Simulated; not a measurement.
# Fe6Ge2, a composed functional: a self-consistent calculation at fixed positions

Program: an electronic-structure code (development build), plane waves with its own PAW datasets. The cell matches entry 1001144 of the Crystallography Open Database, at 1.014 times its volume per atom.

## Input

Lengths are in Å, energies in eV and positions fractional. Keys for the starting density, mixing and convergence are left out.

```yaml
crystal:
  lattice:
    - [5.192592, 0.0, 0.0]
    - [-2.596296, 4.496921, 0.0]
    - [0.0, 0.0, 4.24127]
  atoms:
    - { symbol: Fe, position: [0.839, 0.678, 0.25] }
    - { symbol: Fe, position: [0.161, 0.839, 0.75] }
    - { symbol: Fe, position: [0.322, 0.161, 0.25] }
    - { symbol: Fe, position: [0.161, 0.322, 0.75] }
    - { symbol: Fe, position: [0.839, 0.161, 0.25] }
    - { symbol: Fe, position: [0.678, 0.839, 0.75] }
    - { symbol: Ge, position: [0.3333, 0.6667, 0.25] }
    - { symbol: Ge, position: [0.6666, 0.3333, 0.75] }
kpoints:
  mp_grid: { grid: [2, 2, 3], shift: [0, 0, 0] }
magnetization:
  spin_polarized: false
scf:
  occupations: { method: fermi_dirac, width: 0.0216 }
hamiltonian:
  pseudopotentials: { kind: paw }
  xc: { preset: r2scan0, exx: 0.114 }
basis:
  ecutwfc: 500
```

## Result

The hybrid ran on the mesh above. Its free energy and density were then corrected to a 4×4×4 mesh, by adding the change that an r2SCAN run showed between the two meshes.

- Free energy: -35502.8476 eV per cell, -4437.8559 eV per atom (its zero depends on the PAW datasets)
- Valence electrons: 124
- k-points at the start of the run: 6
- Spin: not polarised

Electrons near each atom are the smooth valence density's integral over a sphere (radii in Å: Fe 1.40, Ge 1.40). The spheres may overlap, only waves up to 11 Å⁻¹ are summed, and the values aren't ionic charges.

| Atom | Electrons |
|---|---|
| Fe 1 | 15.92 |
| Fe 2 | 15.91 |
| Fe 3 | 15.91 |
| Fe 4 | 15.92 |
| Fe 5 | 15.91 |
| Fe 6 | 15.91 |
| Ge 7 | 13.24 |
| Ge 8 | 13.24 |

Long-wave Fourier components of the smooth valence density, as its integral over the cell times exp(-iG·r), in electrons:

| h k l | d, Å | Re | Im |
|---|---|---|---|
| 0 1 0 | 4.497 | 5.50 | 0.00 |
| 1 0 0 | 4.497 | 5.50 | -0.02 |
| 1 -1 0 | 4.497 | 5.50 | -0.02 |
| 0 1 1 | 3.086 | -1.54 | 0.00 |
| 0 1 -1 | 3.086 | 1.54 | 0.00 |
| 1 0 1 | 3.086 | 1.55 | 0.00 |
| 1 0 -1 | 3.086 | -1.55 | 0.00 |
| 1 -1 1 | 3.086 | -1.55 | 0.00 |
| 1 -1 -1 | 3.086 | 1.55 | 0.00 |
| 1 1 0 | 2.596 | -2.98 | 0.02 |
| 1 -2 0 | 2.596 | -2.98 | 0.02 |
| 2 -1 0 | 2.596 | -2.93 | 0.05 |
| 0 2 0 | 2.248 | -35.7 | 0.00 |
| 2 0 0 | 2.248 | -35.7 | -0.07 |

This state isn't known to be the ground state.
